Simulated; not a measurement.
# B2Ir4, r2SCAN +U: a self-consistent calculation at fixed positions

Program: an electronic-structure code (development build), plane waves with its own PAW datasets. The cell is a known structure type with other elements put in, at an estimated volume. It was generated, and needn't be a real material.

## Input

Lengths are in Å, energies in eV and positions fractional. Keys for the starting density, mixing and convergence are left out.

```yaml
crystal:
  lattice:
    - [4.39262164, 0.0, 0.0]
    - [0.0, 4.39262164, 0.0]
    - [0.0, 0.0, 2.79760017]
  atoms:
    - { symbol: B, position: [0.0, 0.0, 0.0] }
    - { symbol: B, position: [0.5, 0.5, 0.5] }
    - { symbol: Ir, position: [0.3053, 0.3053, 0.0] }
    - { symbol: Ir, position: [0.1947, 0.8053, 0.5] }
    - { symbol: Ir, position: [0.6947, 0.6947, 0.0] }
    - { symbol: Ir, position: [0.8053, 0.1947, 0.5] }
kpoints:
  mp_grid: { grid: [4, 4, 6], shift: [0.5, 0.5, 0.0] }
magnetization:
  spin_polarized: false
scf:
  occupations: { method: cold, width: 0.0907 }
  lower_state_search: "off"
hamiltonian:
  pseudopotentials: { kind: paw }
  xc: r2scan
  hubbard:
    projectors: all-electron-ortho-atomic
    sites: [{ species: Ir, l: d, u: 2.14, j: 0.42 }]
basis:
  ecutwfc: 500
```

## Result

- Free energy: -48090.3400 eV per cell, -8015.0567 eV per atom (its zero depends on the PAW datasets)
- Energy extrapolated to zero smearing: -48090.3401 eV per cell
- Valence electrons: 74
- k-points at the start of the run: 12
- Spin: not polarised

Electrons near each atom are the smooth valence density's integral over a sphere (radii in Å: B 1.15, Ir 1.40). The spheres may overlap, only waves up to 11 Å⁻¹ are summed, and the values aren't ionic charges.

| Atom | Electrons |
|---|---|
| B 1 | 5.86 |
| B 2 | 5.86 |
| Ir 3 | 17.62 |
| Ir 4 | 17.62 |
| Ir 5 | 17.62 |
| Ir 6 | 17.62 |

Eigenvalues of the Hubbard occupation matrices (for one spin):

- Ir 3 5d: 0.77 0.77 0.80 0.80 0.88
- Ir 4 5d: 0.77 0.77 0.80 0.80 0.88
- Ir 5 5d: 0.77 0.77 0.80 0.80 0.88
- Ir 6 5d: 0.77 0.77 0.80 0.80 0.88

Long-wave Fourier components of the smooth valence density, as its integral over the cell times exp(-iG·r), in electrons:

| h k l | d, Å | Re | Im |
|---|---|---|---|
| 1 1 0 | 3.106 | 7.91 | 0.00 |
| 1 -1 0 | 3.106 | 7.91 | 0.00 |
| 0 1 1 | 2.360 | -8.30 | 0.00 |
| 0 1 -1 | 2.360 | -8.30 | 0.00 |
| 1 0 1 | 2.360 | -8.30 | 0.00 |
| 1 0 -1 | 2.360 | -8.30 | 0.00 |
| 0 2 0 | 2.196 | -19.0 | 0.00 |
| 2 0 0 | 2.196 | -19.0 | 0.00 |
| 1 1 1 | 2.079 | -21.8 | 0.00 |
| 1 1 -1 | 2.079 | -21.8 | 0.00 |
| 1 -1 1 | 2.079 | 21.8 | 0.00 |
| 1 -1 -1 | 2.079 | 21.8 | 0.00 |
| 1 2 0 | 1.964 | 13.5 | 0.00 |
| 1 -2 0 | 1.964 | -13.5 | 0.00 |

This state isn't known to be the ground state.
